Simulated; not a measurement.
# LaSn3, r2SCAN: a self-consistent calculation at fixed positions

Program: an electronic-structure code (development build), plane waves with its own PAW datasets. The cell is a known structure type with other elements put in, at an estimated volume. It was generated, and needn't be a real material.

## Input

Lengths are in Å, energies in eV and positions fractional. Keys for the starting density, mixing and convergence are left out.

```yaml
crystal:
  lattice:
    - [4.793432, 0.0, 0.0]
    - [0.0, 4.793432, 0.0]
    - [0.0, 0.0, 4.793432]
  atoms:
    - { symbol: La, position: [0.0, 0.0, 0.0] }
    - { symbol: Sn, position: [0.0, 0.5, 0.5] }
    - { symbol: Sn, position: [0.5, 0.0, 0.5] }
    - { symbol: Sn, position: [0.5, 0.5, 0.0] }
kpoints:
  mp_grid: { grid: [4, 4, 4], shift: [0.5, 0.5, 0.5] }
magnetization:
  spin_polarized: false
scf:
  occupations: { method: gaussian, width: 0.0747 }
  lower_state_search: "off"
hamiltonian:
  pseudopotentials: { kind: paw }
  xc: r2scan
basis:
  ecutwfc: 500
```

## Result

- Free energy: -24382.8896 eV per cell, -6095.7224 eV per atom (its zero depends on the PAW datasets)
- Energy extrapolated to zero smearing: -24382.8892 eV per cell
- Valence electrons: 53
- k-points at the start of the run: 4
- Spin: not polarised

Electrons near each atom are the smooth valence density's integral over a sphere (radii in Å: La 1.40, Sn 1.40). The spheres may overlap, only waves up to 11 Å⁻¹ are summed, and the values aren't ionic charges.

| Atom | Electrons |
|---|---|
| La 1 | 8.23 |
| Sn 2 | 12.21 |
| Sn 3 | 12.21 |
| Sn 4 | 12.21 |

Long-wave Fourier components of the smooth valence density, as its integral over the cell times exp(-iG·r), in electrons:

| h k l | d, Å | Re | Im |
|---|---|---|---|
| 0 0 1 | 4.793 | -3.95 | 0.00 |
| 0 1 0 | 4.793 | -3.95 | 0.00 |
| 1 0 0 | 4.793 | -3.95 | 0.00 |
| 0 1 1 | 3.389 | -4.27 | 0.00 |
| 0 1 -1 | 3.389 | -4.27 | 0.00 |
| 1 0 1 | 3.389 | -4.27 | 0.00 |
| 1 0 -1 | 3.389 | -4.27 | 0.00 |
| 1 1 0 | 3.389 | -4.27 | 0.00 |
| 1 -1 0 | 3.389 | -4.27 | 0.00 |
| 1 1 1 | 2.768 | 26.1 | 0.00 |
| 1 1 -1 | 2.768 | 26.1 | 0.00 |
| 1 -1 1 | 2.768 | 26.1 | 0.00 |
| 1 -1 -1 | 2.768 | 26.1 | 0.00 |
| 0 0 2 | 2.397 | 21.9 | 0.00 |

This state isn't known to be the ground state.
